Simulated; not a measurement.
# NH3, PBE: a self-consistent calculation at fixed positions

Program: an electronic-structure code (development build), plane waves with its own PAW datasets. The system is an isolated atom, molecule or cluster in a periodic box.

## Input

Lengths are in Å, energies in eV and positions fractional. Keys for the starting density, mixing and convergence are left out.

```yaml
crystal:
  lattice:
    - [10.489977, 0.0, 0.0]
    - [0.0, 10.894769, 0.0]
    - [0.0, 0.0, 10.658093]
  atoms:
    - { symbol: "N", position: [0.462260309, 0.491071316, 0.463093345] }
    - { symbol: H, position: [0.556147609, 0.458682447, 0.436851248] }
    - { symbol: H, position: [0.443852391, 0.427361194, 0.563148752] }
    - { symbol: H, position: [0.46935724, 0.572638806, 0.478962371] }
kpoints:
  mp_grid: { grid: [1, 1, 1], shift: [0.0, 0.0, 0.0] }
magnetization:
  spin_polarized: false
scf:
  occupations: { method: gaussian, width: 0.0176 }
  lower_state_search: "off"
hamiltonian:
  pseudopotentials: { kind: paw }
  xc: pbe
basis:
  ecutwfc: 420
```

## Result

- Free energy: -431.2984 eV per cell, -107.8246 eV per atom (its zero depends on the PAW datasets)
- Energy extrapolated to zero smearing: -431.2984 eV per cell
- Valence electrons: 8
- k-points at the start of the run: 1
- Spin: not polarised

Electrons near each atom are the smooth valence density's integral over a sphere (radii in Å: N 1.02, H 0.66). The spheres may overlap, only waves up to 11 Å⁻¹ are summed, and the values aren't ionic charges.

| Atom | Electrons |
|---|---|
| N 1 | 5.25 |
| H 2 | 0.85 |
| H 3 | 0.61 |
| H 4 | 1.19 |

Long-wave Fourier components of the smooth valence density, as its integral over the cell times exp(-iG·r), in electrons:

| h k l | d, Å | Re | Im |
|---|---|---|---|
| 0 1 0 | 10.895 | -7.54 | -0.53 |
| 0 0 1 | 10.658 | -7.42 | -1.34 |
| 1 0 0 | 10.490 | -7.42 | -1.43 |
| 0 1 1 | 7.619 | 7.00 | 1.77 |
| 0 1 -1 | 7.619 | 6.99 | -0.84 |
| 1 1 0 | 7.557 | 6.92 | 1.82 |
| 1 -1 0 | 7.557 | 7.07 | 0.87 |
| 1 0 1 | 7.476 | 6.73 | 2.58 |
| 1 0 -1 | 7.476 | 7.04 | 0.08 |
| 1 1 1 | 6.164 | -6.28 | -2.92 |
| 1 1 -1 | 6.164 | -6.58 | -0.41 |
| 1 -1 1 | 6.164 | -6.41 | -2.01 |
| 1 -1 -1 | 6.164 | -6.72 | 0.32 |
| 0 2 0 | 5.447 | 6.33 | 0.93 |

This state isn't known to be the ground state.
